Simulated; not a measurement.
# Ti2Si2Tb2TmBi2BrO4, r2SCAN: a self-consistent calculation at fixed positions

Program: an electronic-structure code (development build), plane waves with its own PAW datasets. The cell is a stack of two films. It was generated, and needn't be a real material.

## Input

Lengths are in Å, energies in eV and positions fractional. Keys for the starting density, mixing and convergence are left out.

```yaml
crystal:
  lattice:
    - [8.033984, -0.248714, -0.157433]
    - [0.117232, -3.754487, 0.005757]
    - [-0.163069, -0.012651, 8.524545]
  atoms:
    - { symbol: Ti, position: [0.243736, 0.676214, 0.110091] }
    - { symbol: Ti, position: [0.246949, 0.176704, 0.325311] }
    - { symbol: Si, position: [0.483017, 0.657485, 0.317436] }
    - { symbol: Si, position: [0.011981, 0.168345, 0.112865] }
    - { symbol: Tb, position: [0.895003, 0.681148, 0.327085] }
    - { symbol: Tb, position: [0.593059, 0.160068, 0.108529] }
    - { symbol: Tm, position: [0.514209, 0.392379, 0.602896] }
    - { symbol: Bi, position: [0.240412, 0.88364, 0.834722] }
    - { symbol: Bi, position: [0.789493, 0.896163, 0.84648] }
    - { symbol: Br, position: [0.020982, 0.366451, 0.596393] }
    - { symbol: O, position: [0.370195, 0.368362, 0.845651] }
    - { symbol: O, position: [0.365481, 0.879617, 0.607377] }
    - { symbol: O, position: [0.669387, 0.376974, 0.840206] }
    - { symbol: O, position: [0.662555, 0.899483, 0.597126] }
kpoints:
  mp_grid: { grid: [3, 5, 2], shift: [0.0, 0.5, 0.0] }
magnetization:
  spin_polarized: false
scf:
  occupations: { method: fermi_dirac }
hamiltonian:
  pseudopotentials: { kind: paw }
  xc: r2scan
basis:
  ecutwfc: 500
```

## Result

- Free energy: -69002.5784 eV per cell, -4928.7556 eV per atom (its zero depends on the PAW datasets)
- Energy extrapolated to zero smearing: -69002.2465 eV per cell
- Valence electrons: 154
- k-points at the start of the run: 16
- Spin: not polarised

Electrons near each atom are the smooth valence density's integral over a sphere (radii in Å: Ti 1.40, Si 1.40, Tb 1.40, Tm 1.40, Bi 1.40, Br 1.40, O 0.95). The spheres may overlap, only waves up to 11 Å⁻¹ are summed, and the values aren't ionic charges.

| Atom | Electrons |
|---|---|
| Ti 1 | 11.17 |
| Ti 2 | 10.86 |
| Si 3 | 3.53 |
| Si 4 | 3.47 |
| Tb 5 | 16.85 |
| Tb 6 | 16.91 |
| Tm 7 | 21.16 |
| Bi 8 | 13.00 |
| Bi 9 | 12.98 |
| Br 10 | 6.17 |
| O 11 | 5.71 |
| O 12 | 5.69 |
| O 13 | 5.79 |
| O 14 | 5.66 |

Long-wave Fourier components of the smooth valence density, as its integral over the cell times exp(-iG·r), in electrons:

| h k l | d, Å | Re | Im |
|---|---|---|---|
| 0 0 1 | 8.520 | -0.50 | 7.08 |
| 1 0 0 | 8.018 | -24.9 | -0.24 |
| 1 0 -1 | 5.955 | 5.35 | 16.3 |
| 1 0 1 | 5.729 | 0.08 | -19.4 |
| 0 0 2 | 4.260 | -13.5 | -8.29 |
| 2 0 0 | 4.009 | -7.54 | 0.32 |
| 1 0 -2 | 3.824 | -10.2 | -30.4 |
| 0 1 0 | 3.749 | 0.56 | -1.56 |
| 1 0 2 | 3.703 | -11.3 | 34.7 |
| 2 0 -1 | 3.683 | -27.0 | -7.79 |
| 2 0 1 | 3.574 | -23.0 | -12.9 |
| 1 1 0 | 3.480 | 4.84 | 25.8 |
| 0 1 1 | 3.438 | 16.9 | 2.45 |
| 0 1 -1 | 3.425 | 12.3 | 0.48 |

This state isn't known to be the ground state.
